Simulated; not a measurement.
# CoSe, PBE +U: a self-consistent calculation at fixed positions

Program: an electronic-structure code (development build), plane waves with its own PAW datasets. The cell is a known structure type with other elements put in, at an estimated volume. It was generated, and needn't be a real material.

## Input

Lengths are in Å, energies in eV and positions fractional. Keys for the starting density, mixing and convergence are left out.

```yaml
crystal:
  lattice:
    - [0.0, 2.8377022, 2.8377022]
    - [2.8377022, 0.0, 2.8377022]
    - [2.8377022, 2.8377022, 0.0]
  atoms:
    - { symbol: Co, position: [0.0, 0.0, 0.0], spin: 3.0 }
    - { symbol: Se, position: [0.25, 0.25, 0.25] }
kpoints:
  mp_grid: { grid: [6, 6, 6], shift: [0.0, 0.0, 0.0] }
magnetization:
  spin_polarized: true
scf:
  occupations: { method: fermi_dirac, width: 0.064 }
hamiltonian:
  pseudopotentials: { kind: paw }
  xc: pbe
  hubbard:
    sites: [{ species: Co, l: d, u_eff: 3.6 }]
    projectors: all-electron-ortho-atomic
basis:
  ecutwfc: 420
```

## Result

- Free energy: -10593.9770 eV per cell, -5296.9885 eV per atom (its zero depends on the PAW datasets)
- Energy extrapolated to zero smearing: -10593.9756 eV per cell
- Valence electrons: 33
- k-points at the start of the run: 16
- Spin: collinear
- Total spin moment of the cell: about 3.0 μB

Electrons near each atom are the smooth valence density's integral over a sphere (radii in Å: Co 1.39, Se 1.40). The spheres may overlap, only waves up to 11 Å⁻¹ are summed, and the values aren't ionic charges. The spin moments are the program's own, from other spheres that don't overlap.

| Atom | Electrons | Spin moment, μB |
|---|---|---|
| Co 1 | 16.13 | 2.55 |
| Se 2 | 15.16 | 0.13 |

Eigenvalues of the Hubbard occupation matrices (spin up; spin down):

- Co 1 3d: 0.99 0.99 0.99 1.00 1.00; 0.14 0.14 0.14 0.99 0.99

Long-wave Fourier components of the smooth valence density, as the integral over the cell of the density times exp(-iG·r), in electrons:

| h k l | d, Å | Re | Im |
|---|---|---|---|
| 0 1 0 | 3.277 | 13.0 | -11.5 |
| 1 0 0 | 3.277 | 13.0 | -11.5 |
| 1 1 1 | 3.277 | 13.0 | 11.5 |
| 0 0 1 | 3.277 | 13.0 | -11.5 |
| 0 1 1 | 2.838 | 1.62 | 0.00 |
| 1 0 1 | 2.838 | 1.62 | 0.00 |
| 1 1 0 | 2.838 | 1.62 | 0.00 |
| 1 2 1 | 2.007 | 17.4 | 0.00 |
| 2 1 1 | 2.007 | 17.4 | 0.00 |
| 0 1 -1 | 2.007 | 17.4 | 0.00 |
| 1 0 -1 | 2.007 | 17.4 | 0.00 |
| 1 1 2 | 2.007 | 17.4 | 0.00 |
| 1 -1 0 | 2.007 | 17.4 | 0.00 |
| 0 1 2 | 1.711 | 8.26 | 6.52 |

This state isn't known to be the ground state.
